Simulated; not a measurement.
# F2O4S2Y2, a composed functional: a self-consistent calculation at fixed positions

Program: an electronic-structure code (development build), plane waves with its own PAW datasets. The cell is a known structure type with other elements put in, at an estimated volume. It was generated, and needn't be a real material.

## Input

Lengths are in Å, energies in eV and positions fractional. Keys for the starting density, mixing and convergence are left out.

```yaml
crystal:
  lattice:
    - [6.597748, 0.0, 0.0]
    - [0.0, 5.420241, 0.0]
    - [-1.295999, 0.0, 4.271003]
  atoms:
    - { symbol: F, position: [0.8754, 0.25, 0.7676] }
    - { symbol: F, position: [0.1246, 0.75, 0.2324] }
    - { symbol: O, position: [0.6963, 0.0418, 0.3311] }
    - { symbol: O, position: [0.3037, 0.5418, 0.6689] }
    - { symbol: O, position: [0.3037, 0.9582, 0.6689] }
    - { symbol: O, position: [0.6963, 0.4582, 0.3311] }
    - { symbol: S, position: [0.83, 0.25, 0.4204] }
    - { symbol: S, position: [0.17, 0.75, 0.5796] }
    - { symbol: "Y", position: [0.28592, 0.25, 0.1555] }
    - { symbol: "Y", position: [0.71408, 0.75, 0.8445] }
kpoints:
  mp_grid: { grid: [2, 2, 3], shift: [0, 0, 0] }
magnetization:
  spin_polarized: false
scf:
  occupations: { method: fermi_dirac }
hamiltonian:
  pseudopotentials: { kind: paw }
  xc:
    exchange: hjs_pbesol
    correlation: pbesol
    exx: { coeff: 0.311, omega: 0.162 }
basis:
  ecutwfc: 420
```

## Result

The hybrid ran on the mesh above. Its free energy and density were then corrected to a 3×4×4 mesh, by adding the change that a PBEsol run showed between the two meshes.

- Free energy: -13268.1887 eV per cell, -1326.8189 eV per atom (its zero depends on the PAW datasets)
- Valence electrons: 72
- k-points at the start of the run: 8
- Spin: not polarised

Electrons near each atom are the smooth valence density's integral over a sphere (radii in Å: F 0.96, O 0.95, S 1.32, Y 1.40). The spheres may overlap, only waves up to 11 Å⁻¹ are summed, and the values aren't ionic charges.

| Atom | Electrons |
|---|---|
| F 1 | 6.96 |
| F 2 | 6.96 |
| O 3 | 6.06 |
| O 4 | 6.06 |
| O 5 | 6.06 |
| O 6 | 6.06 |
| S 7 | 9.64 |
| S 8 | 9.64 |
| Y 9 | 8.72 |
| Y 10 | 8.72 |

Long-wave Fourier components of the smooth valence density, as its integral over the cell times exp(-iG·r), in electrons:

| h k l | d, Å | Re | Im |
|---|---|---|---|
| 1 0 0 | 6.314 | 2.60 | 0.00 |
| 0 0 1 | 4.271 | -7.12 | 0.00 |
| 1 0 -1 | 4.139 | -0.70 | 0.00 |
| 1 1 0 | 4.113 | 6.24 | 0.00 |
| 1 -1 0 | 4.113 | -6.24 | 0.00 |
| 0 1 1 | 3.355 | -5.67 | 0.00 |
| 0 1 -1 | 3.355 | 5.67 | 0.00 |
| 1 1 -1 | 3.290 | -21.7 | 0.00 |
| 1 -1 -1 | 3.290 | 21.7 | 0.00 |
| 2 0 0 | 3.157 | -26.4 | 0.00 |
| 1 0 1 | 3.140 | 0.98 | 0.00 |
| 2 0 -1 | 2.987 | 17.9 | 0.00 |
| 2 1 0 | 2.728 | 14.9 | 0.00 |
| 2 -1 0 | 2.728 | -14.9 | 0.00 |

This state isn't known to be the ground state.
